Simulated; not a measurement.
# LuSb, PBE: a self-consistent calculation at fixed positions

Program: an electronic-structure code (development build), plane waves with its own PAW datasets. The cell is a known structure type with other elements put in, at an estimated volume. It was generated, and needn't be a real material.

## Input

Lengths are in Å, energies in eV and positions fractional. Keys for the starting density, mixing and convergence are left out.

```yaml
crystal:
  lattice:
    - [0.0, 3.181741, 3.181741]
    - [3.181741, 0.0, 3.181741]
    - [3.181741, 3.181741, 0.0]
  atoms:
    - { symbol: Lu, position: [0.0, 0.0, 0.0] }
    - { symbol: Sb, position: [0.5, 0.5, 0.5] }
kpoints:
  mp_grid: { grid: [5, 5, 5], shift: [0.0, 0.0, 0.0] }
magnetization:
  spin_polarized: false
scf:
  occupations: { method: fermi_dirac }
  lower_state_search: "off"
hamiltonian:
  pseudopotentials: { kind: paw }
  xc: pbe
basis:
  ecutwfc: 420
```

## Result

- Free energy: -21218.7252 eV per cell, -10609.3626 eV per atom (its zero depends on the PAW datasets)
- Energy extrapolated to zero smearing: -21218.7205 eV per cell
- Valence electrons: 40
- k-points at the start of the run: 10
- Spin: not polarised

Electrons near each atom are the smooth valence density's integral over a sphere (radii in Å: Lu 1.40, Sb 1.40). The spheres may overlap, only waves up to 11 Å⁻¹ are summed, and the values aren't ionic charges.

| Atom | Electrons |
|---|---|
| Lu 1 | 22.67 |
| Sb 2 | 13.23 |

Long-wave Fourier components of the smooth valence density, as its integral over the cell times exp(-iG·r), in electrons:

| h k l | d, Å | Re | Im |
|---|---|---|---|
| 0 0 1 | 3.674 | 8.55 | 0.00 |
| 0 1 0 | 3.674 | 8.55 | 0.00 |
| 1 0 0 | 3.674 | 8.55 | 0.00 |
| 1 1 1 | 3.674 | 8.55 | 0.00 |
| 0 1 1 | 3.182 | 27.0 | 0.00 |
| 1 0 1 | 3.182 | 27.0 | 0.00 |
| 1 1 0 | 3.182 | 27.0 | 0.00 |
| 0 1 -1 | 2.250 | 20.7 | 0.00 |
| 1 0 -1 | 2.250 | 20.7 | 0.00 |
| 1 1 2 | 2.250 | 20.7 | 0.00 |
| 1 -1 0 | 2.250 | 20.7 | 0.00 |
| 1 2 1 | 2.250 | 20.7 | 0.00 |
| 2 1 1 | 2.250 | 20.7 | 0.00 |
| 0 1 2 | 1.919 | 6.58 | 0.00 |

This state isn't known to be the ground state.
